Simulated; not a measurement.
# Zn4S4, a composed functional: a self-consistent calculation at fixed positions

Program: an electronic-structure code (development build), plane waves with its own PAW datasets. The cell is strained, with displaced atoms. It was generated, and needn't be a real material.

## Input

Lengths are in Å, energies in eV and positions fractional. Keys for the starting density, mixing and convergence are left out.

```yaml
crystal:
  lattice:
    - [1.949076, 3.257789, 0.13699]
    - [-1.802308, 3.173053, 0.016847]
    - [0.392497, 0.29016, 12.387502]
  atoms:
    - { symbol: Zn, position: [0.997752, 0.007713, 0.998628] }
    - { symbol: Zn, position: [0.001078, 0.975537, 0.502606] }
    - { symbol: Zn, position: [0.321045, 0.345479, 0.245867] }
    - { symbol: Zn, position: [0.662962, 0.660469, 0.747596] }
    - { symbol: S, position: [0.996606, 0.006469, 0.191191] }
    - { symbol: S, position: [0.996623, 0.991055, 0.684931] }
    - { symbol: S, position: [0.319324, 0.331535, 0.445342] }
    - { symbol: S, position: [0.680439, 0.667098, 0.932434] }
kpoints:
  mp_grid: { grid: [4, 4, 1], shift: [0, 0, 0] }
magnetization:
  spin_polarized: false
scf:
  occupations: { method: fermi_dirac }
hamiltonian:
  pseudopotentials: { kind: paw }
  xc: { exchange: pbe, correlation: pbe, exx: { coeff: 0.327 } }
basis:
  ecutwfc: 420
```

## Result

The hybrid ran on the mesh above. Its free energy and density were then corrected to a 6×6×2 mesh, by adding the change that a PBE run showed between the two meshes.

- Free energy: -16895.4404 eV per cell, -2111.9300 eV per atom (its zero depends on the PAW datasets)
- Valence electrons: 72
- k-points at the start of the run: 10
- Spin: not polarised

Electrons near each atom are the smooth valence density's integral over a sphere (radii in Å: Zn 1.40, S 1.32). The spheres may overlap, only waves up to 11 Å⁻¹ are summed, and the values aren't ionic charges.

| Atom | Electrons |
|---|---|
| Zn 1 | 11.49 |
| Zn 2 | 11.73 |
| Zn 3 | 11.56 |
| Zn 4 | 11.61 |
| S 5 | 5.57 |
| S 6 | 5.59 |
| S 7 | 5.59 |
| S 8 | 5.55 |

Long-wave Fourier components of the smooth valence density, as its integral over the cell times exp(-iG·r), in electrons:

| h k l | d, Å | Re | Im |
|---|---|---|---|
| 0 0 1 | 12.359 | -0.28 | 0.65 |
| 0 0 2 | 6.179 | 0.09 | -1.12 |
| 0 0 3 | 4.120 | -0.99 | 1.50 |
| 1 0 0 | 3.296 | 12.9 | -0.22 |
| 1 0 1 | 3.248 | -17.6 | 4.31 |
| 1 1 0 | 3.211 | 11.6 | 0.88 |
| 0 1 0 | 3.175 | 10.7 | 1.11 |
| 1 1 1 | 3.142 | 16.7 | -5.21 |
| 1 0 -1 | 3.125 | 17.0 | 5.36 |
| 0 1 -1 | 3.098 | 16.4 | 2.10 |
| 0 0 4 | 3.090 | 34.5 | 12.3 |
| 1 1 -1 | 3.074 | -16.4 | -6.09 |
| 0 1 1 | 3.053 | -16.3 | 2.67 |
| 1 0 2 | 3.007 | 19.0 | -5.08 |

This state isn't known to be the ground state.
